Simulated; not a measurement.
# Nb2S2P, B3LYP: a self-consistent calculation at fixed positions

Program: an electronic-structure code (development build), plane waves with its own PAW datasets. The cell is a crystal's, with a point defect. It was generated, and needn't be a real material.

## Input

Lengths are in Å, energies in eV and positions fractional. Keys for the starting density, mixing and convergence are left out.

```yaml
crystal:
  lattice:
    - [3.601021, 0.092238, -0.026225]
    - [-1.72063, 2.933948, -0.023996]
    - [-0.068568, -0.112033, 8.94668]
  atoms:
    - { symbol: Nb, position: [0.327237, 0.669936, 0.154024], spin: 0.7 }
    - { symbol: Nb, position: [0.677824, 0.357027, 0.856261], spin: 0.7 }
    - { symbol: S, position: [0.343064, 0.667272, 0.665666] }
    - { symbol: S, position: [0.674722, 0.341884, 0.335942] }
    - { symbol: P, position: [0.983897, 0.994572, 0.998858] }
  symmetry: { detect: false, time_reversal: true }
kpoints:
  mp_grid: { grid: [6, 6, 2], shift: [0, 0, 0] }
magnetization:
  spin_polarized: true
scf:
  occupations: { method: gaussian, width: 0.0892 }
hamiltonian:
  pseudopotentials: { kind: paw }
  xc: b3lyp
basis:
  ecutwfc: 420
```

## Result

- Free energy: -11704.4330 eV per cell, -2340.8866 eV per atom (its zero depends on the PAW datasets)
- Valence electrons: 43
- Spin: collinear
- Total spin moment of the cell: about 0.2 μB

Electrons near each atom are the smooth valence density's integral over a sphere (radii in Å: Nb 1.40, S 1.32, P 1.39). The spheres may overlap, only waves up to 11 Å⁻¹ are summed, and the values aren't ionic charges. The spin moments are the program's own, from other spheres that don't overlap.

| Atom | Electrons | Spin moment, μB |
|---|---|---|
| Nb 1 | 11.36 | 0.06 |
| Nb 2 | 11.45 | 0.06 |
| S 3 | 5.26 | 0.01 |
| S 4 | 5.30 | 0.01 |
| P 5 | 5.53 | 0.01 |

Long-wave Fourier components of the smooth valence density, as its integral over the cell times exp(-iG·r), in electrons:

| h k l | d, Å | Re | Im |
|---|---|---|---|
| 0 0 1 | 8.944 | 12.9 | -0.38 |
| 0 0 2 | 4.472 | -6.22 | 0.43 |
| 1 0 0 | 3.152 | -7.25 | 0.49 |
| 1 -1 0 | 3.010 | -7.25 | -0.28 |
| 1 0 -1 | 2.997 | 5.29 | 0.41 |
| 0 0 3 | 2.981 | -5.44 | 1.20 |
| 0 1 0 | 2.976 | -8.25 | 0.76 |
| 1 0 1 | 2.950 | -6.10 | 0.54 |
| 1 -1 1 | 2.853 | 4.28 | 0.40 |
| 1 -1 -1 | 2.852 | -6.06 | -1.29 |
| 0 1 -1 | 2.845 | -6.19 | 0.61 |
| 0 1 1 | 2.804 | 3.48 | -0.33 |
| 1 0 -2 | 2.607 | 16.5 | 0.48 |
| 1 0 2 | 2.546 | -8.51 | 0.92 |

This state isn't known to be the ground state.
